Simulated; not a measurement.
# S2, PBE: a self-consistent calculation at fixed positions

Program: an electronic-structure code (development build), plane waves with its own PAW datasets. The system is an isolated atom, molecule or cluster in a periodic box.

## Input

Lengths are in Å, energies in eV and positions fractional. Keys for the starting density, mixing and convergence are left out.

```yaml
crystal:
  lattice:
    - [7.891012, 0.0, 0.0]
    - [0.0, 10.429291, 0.0]
    - [0.0, 0.0, 9.136153]
  atoms:
    - { symbol: S, position: [0.148192, 0.255212, 0.993015] }
    - { symbol: S, position: [0.276684, 0.066858, 0.138078] }
kpoints:
  mp_grid: { grid: [1, 1, 1], shift: [0.0, 0.0, 0.0] }
magnetization:
  spin_polarized: false
scf:
  occupations: { method: fermi_dirac }
  lower_state_search: "off"
hamiltonian:
  pseudopotentials: { kind: paw }
  xc: pbe
basis:
  ecutwfc: 420
```

## Result

- Free energy: -1800.1674 eV per cell, -900.0837 eV per atom (its zero depends on the PAW datasets)
- Energy extrapolated to zero smearing: -1800.0288 eV per cell
- Valence electrons: 12
- k-points at the start of the run: 1
- Spin: not polarised

Electrons near each atom are the smooth valence density's integral over a sphere (radii in Å: S 1.32). The spheres may overlap, only waves up to 11 Å⁻¹ are summed, and the values aren't ionic charges.

| Atom | Electrons |
|---|---|
| S 1 | 4.74 |
| S 2 | 4.74 |

Long-wave Fourier components of the smooth valence density, as its integral over the cell times exp(-iG·r), in electrons:

| h k l | d, Å | Re | Im |
|---|---|---|---|
| 0 1 0 | 10.429 | 4.92 | -7.87 |
| 0 0 1 | 9.136 | 8.96 | -3.91 |
| 1 0 0 | 7.891 | 2.26 | -9.40 |
| 0 1 1 | 6.872 | 1.46 | -9.83 |
| 0 1 -1 | 6.872 | 4.27 | -2.92 |
| 1 1 0 | 6.293 | -6.67 | -6.80 |
| 1 -1 0 | 6.293 | 5.14 | -1.72 |
| 1 0 1 | 5.972 | -1.10 | -6.20 |
| 1 0 -1 | 5.972 | 5.71 | -7.54 |
| 0 2 0 | 5.215 | -1.52 | -3.12 |
| 1 1 1 | 5.182 | -7.86 | -3.17 |
| 1 1 -1 | 5.182 | -2.52 | -6.62 |
| 1 -1 1 | 5.182 | 0.89 | -0.80 |
| 1 -1 -1 | 5.182 | 7.55 | 0.67 |

This state isn't known to be the ground state.
